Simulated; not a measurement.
# Bi4Ce2Au2, PBE: a self-consistent calculation at fixed positions

Program: an electronic-structure code (development build), plane waves with its own PAW datasets. The cell is strained, with displaced atoms. It was generated, and needn't be a real material.

## Input

Lengths are in Å, energies in eV and positions fractional. Keys for the starting density, mixing and convergence are left out.

```yaml
crystal:
  lattice:
    - [4.639784, -7.1e-05, 0.000254]
    - [-7.1e-05, 4.63974, 7.7e-05]
    - [0.000546, 0.000166, 9.962859]
  atoms:
    - { symbol: Bi, position: [0.233237, 0.245333, 0.809797] }
    - { symbol: Bi, position: [0.772241, 0.747456, 0.173563] }
    - { symbol: Ce, position: [0.757268, 0.755771, 0.770373] }
    - { symbol: Ce, position: [0.22662, 0.248619, 0.229222] }
    - { symbol: Bi, position: [0.769653, 0.224577, 0.50593] }
    - { symbol: Bi, position: [0.24429, 0.753838, 0.498203] }
    - { symbol: Au, position: [0.761058, 0.229288, 0.000465] }
    - { symbol: Au, position: [0.261699, 0.748025, 0.995138] }
kpoints:
  mp_grid: { grid: [4, 4, 2], shift: [0.0, 0.0, 0.5] }
magnetization:
  spin_polarized: true
scf:
  occupations: { method: fermi_dirac }
hamiltonian:
  pseudopotentials: { kind: paw }
  xc: pbe
basis:
  ecutwfc: 420
```

## Result

- Free energy: -89040.4516 eV per cell, -11130.0564 eV per atom (its zero depends on the PAW datasets)
- Energy extrapolated to zero smearing: -89040.2593 eV per cell
- Valence electrons: 122
- k-points at the start of the run: 16
- Spin: collinear
- Total spin moment of the cell: about 0.1 μB

Electrons near each atom are the smooth valence density's integral over a sphere (radii in Å: Bi 1.40, Ce 1.40, Au 1.40). The spheres may overlap, only waves up to 11 Å⁻¹ are summed, and the values aren't ionic charges. The spin moments are the program's own, from other spheres that don't overlap.

| Atom | Electrons | Spin moment, μB |
|---|---|---|
| Bi 1 | 12.93 | 0.01 |
| Bi 2 | 12.96 | -0.01 |
| Ce 3 | 9.33 | -0.75 |
| Ce 4 | 9.32 | 0.81 |
| Bi 5 | 12.86 | 0.00 |
| Bi 6 | 12.86 | 0.00 |
| Au 7 | 17.91 | 0.00 |
| Au 8 | 17.89 | 0.00 |

Long-wave Fourier components of the smooth valence density, as its integral over the cell times exp(-iG·r), in electrons:

| h k l | d, Å | Re | Im |
|---|---|---|---|
| 0 0 1 | 9.963 | 22.6 | 1.48 |
| 0 0 2 | 4.981 | 23.8 | -1.34 |
| 1 0 0 | 4.640 | 5.95 | -0.03 |
| 0 1 0 | 4.640 | 4.35 | 0.28 |
| 1 0 1 | 4.206 | 4.59 | 0.06 |
| 0 1 1 | 4.206 | 5.02 | 1.65 |
| 0 1 -1 | 4.206 | -5.27 | 0.27 |
| 1 0 -1 | 4.206 | -5.52 | 2.03 |
| 1 0 2 | 3.395 | 11.1 | 0.62 |
| 0 1 2 | 3.395 | 11.6 | 1.82 |
| 0 1 -2 | 3.395 | -6.05 | 1.39 |
| 1 0 -2 | 3.395 | -13.3 | 1.96 |
| 0 0 3 | 3.321 | -12.7 | -0.92 |
| 1 -1 0 | 3.281 | -14.4 | 5.51 |

This state isn't known to be the ground state. An open f shell has many self-consistent states, and a run often ends in a higher one.
